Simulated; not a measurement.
# Na2B2F8, PBE: a self-consistent calculation at fixed positions

Program: an electronic-structure code (development build), plane waves with its own PAW datasets. The cell is strained, with displaced atoms. It was generated, and needn't be a real material.

## Input

Lengths are in Å, energies in eV and positions fractional. Keys for the starting density, mixing and convergence are left out.

```yaml
crystal:
  lattice:
    - [3.510737, 3.270238, -0.016454]
    - [3.477214, -3.233637, -0.013915]
    - [0.030169, 0.002754, -6.959178]
  atoms:
    - { symbol: Na, position: [0.654503, 0.361937, 0.752813] }
    - { symbol: Na, position: [0.324761, 0.67369, 0.251344] }
    - { symbol: B, position: [0.15346, 0.823757, 0.750938] }
    - { symbol: B, position: [0.857251, 0.173523, 0.23172] }
    - { symbol: F, position: [0.29826, 0.712052, 0.920195] }
    - { symbol: F, position: [0.703376, 0.262775, 0.423163] }
    - { symbol: F, position: [0.697445, 0.29298, 0.085774] }
    - { symbol: F, position: [0.316614, 0.690315, 0.568851] }
    - { symbol: F, position: [0.203521, 0.099375, 0.768043] }
    - { symbol: F, position: [0.803589, 0.864273, 0.259955] }
    - { symbol: F, position: [0.110022, 0.20515, 0.25538] }
    - { symbol: F, position: [0.913967, 0.803534, 0.754149] }
kpoints:
  mp_grid: { grid: [4, 4, 3], shift: [0.0, 0.0, 0.0] }
magnetization:
  spin_polarized: false
scf:
  occupations: { method: fermi_dirac }
  lower_state_search: "off"
hamiltonian:
  pseudopotentials: { kind: paw }
  xc: pbe
basis:
  ecutwfc: 420
```

## Result

- Free energy: -9761.9925 eV per cell, -813.4994 eV per atom (its zero depends on the PAW datasets)
- Energy extrapolated to zero smearing: -9761.9925 eV per cell
- Valence electrons: 80
- k-points at the start of the run: 26
- Spin: not polarised

Electrons near each atom are the smooth valence density's integral over a sphere (radii in Å: Na 1.40, B 1.15, F 0.96). The spheres may overlap, only waves up to 11 Å⁻¹ are summed, and the values aren't ionic charges.

| Atom | Electrons |
|---|---|
| Na 1 | 8.19 |
| Na 2 | 8.24 |
| B 3 | 7.07 |
| B 4 | 6.12 |
| F 5 | 6.83 |
| F 6 | 6.76 |
| F 7 | 6.84 |
| F 8 | 6.74 |
| F 9 | 6.88 |
| F 10 | 6.77 |
| F 11 | 6.94 |
| F 12 | 7.03 |

Long-wave Fourier components of the smooth valence density, as its integral over the cell times exp(-iG·r), in electrons:

| h k l | d, Å | Re | Im |
|---|---|---|---|
| 0 0 1 | 6.959 | 0.12 | -0.57 |
| 1 0 0 | 4.785 | 0.26 | -1.25 |
| 0 1 0 | 4.736 | 0.42 | 1.63 |
| 1 0 1 | 3.955 | 6.17 | -1.57 |
| 1 0 -1 | 3.931 | -4.82 | -0.13 |
| 0 1 1 | 3.925 | -5.07 | -0.91 |
| 0 1 -1 | 3.906 | 5.35 | 0.52 |
| 1 1 0 | 3.494 | 31.7 | 0.18 |
| 0 0 2 | 3.479 | -26.6 | 3.02 |
| 1 -1 0 | 3.252 | -6.88 | -1.08 |
| 1 1 1 | 3.133 | 0.90 | 0.18 |
| 1 1 -1 | 3.111 | -1.03 | -3.14 |
| 1 -1 1 | 2.947 | 20.1 | -0.89 |
| 1 -1 -1 | 2.945 | -19.9 | -4.48 |

This state isn't known to be the ground state.
